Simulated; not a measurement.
# F12Sb2Cl, PBE: a self-consistent calculation at fixed positions

Program: an electronic-structure code (development build), plane waves with its own PAW datasets. The cell is a slab in vacuum. It was generated, and needn't be a real material.

## Input

Lengths are in Å, energies in eV and positions fractional. Keys for the starting density, mixing and convergence are left out.

```yaml
crystal:
  lattice:
    - [5.343884, 0.0, 0.0]
    - [0.361351, -9.116106, 0.0]
    - [0.0, 0.0, 20.88355019]
  atoms:
    - { symbol: F, position: [0.034107, 0.584956, 0.41024681] }
    - { symbol: F, position: [0.353004, 0.537049, 0.53632704] }
    - { symbol: F, position: [0.038463, 0.884623, 0.41706443] }
    - { symbol: F, position: [0.324042, 0.268244, 0.52989356] }
    - { symbol: Sb, position: [0.669933, 0.921834, 0.58897654] }
    - { symbol: Sb, position: [0.192542, 0.389494, 0.59298108] }
    - { symbol: F, position: [0.840704, 0.059054, 0.53473819] }
    - { symbol: F, position: [0.522861, 0.09829, 0.40701892] }
    - { symbol: Cl, position: [0.688891, 0.577131, 0.47128047] }
    - { symbol: F, position: [0.78533, 0.750427, 0.53424738] }
    - { symbol: F, position: [0.584436, 0.37303, 0.42045615] }
    - { symbol: F, position: [0.35893, 0.905359, 0.53348817] }
    - { symbol: F, position: [0.01143, 0.232833, 0.41449675] }
    - { symbol: F, position: [0.468344, 0.702808, 0.41558085] }
    - { symbol: F, position: [0.91203, 0.427891, 0.5397599] }
kpoints:
  mp_grid: { grid: [4, 2, 1], shift: [0.5, 0.5, 0.0] }
magnetization:
  spin_polarized: false
scf:
  occupations: { method: gaussian, width: 0.0966 }
  lower_state_search: "off"
hamiltonian:
  pseudopotentials: { kind: paw }
  xc: pbe
efield:
  axis: 3
  dipole_correction: true
basis:
  ecutwfc: 420
```

## Result

- Free energy: -23724.3319 eV per cell, -1581.6221 eV per atom (its zero depends on the PAW datasets)
- Energy extrapolated to zero smearing: -23724.2483 eV per cell
- Valence electrons: 121
- k-points at the start of the run: 4
- Spin: not polarised

Electrons near each atom are the smooth valence density's integral over a sphere (radii in Å: F 0.96, Sb 1.40, Cl 1.28). The spheres may overlap, only waves up to 11 Å⁻¹ are summed, and the values aren't ionic charges.

| Atom | Electrons |
|---|---|
| F 1 | 6.36 |
| F 2 | 6.66 |
| F 3 | 6.32 |
| F 4 | 6.70 |
| Sb 5 | 13.15 |
| Sb 6 | 13.56 |
| F 7 | 6.64 |
| F 8 | 6.29 |
| Cl 9 | 5.74 |
| F 10 | 6.66 |
| F 11 | 6.34 |
| F 12 | 6.60 |
| F 13 | 6.30 |
| F 14 | 6.38 |
| F 15 | 6.71 |

Long-wave Fourier components of the smooth valence density, as its integral over the cell times exp(-iG·r), in electrons:

| h k l | d, Å | Re | Im |
|---|---|---|---|
| 0 0 1 | 20.884 | -108 | 1.81 |
| 0 0 2 | 10.442 | 74.6 | -3.97 |
| 0 1 0 | 9.116 | -6.62 | -0.54 |
| 0 1 1 | 8.355 | 7.57 | 1.32 |
| 0 1 -1 | 8.355 | 5.21 | -1.39 |
| 0 0 3 | 6.961 | -31.5 | 7.22 |
| 0 1 2 | 6.867 | -7.62 | -1.14 |
| 0 1 -2 | 6.867 | -3.82 | 4.04 |
| 0 1 3 | 5.533 | 6.63 | 0.58 |
| 0 1 -3 | 5.533 | 2.73 | -6.47 |
| 1 0 0 | 5.340 | -3.14 | 2.74 |
| 0 0 4 | 5.221 | -7.89 | -12.4 |
| 1 0 1 | 5.173 | 4.18 | -3.65 |
| 1 0 -1 | 5.173 | 1.94 | -2.22 |

This state isn't known to be the ground state.
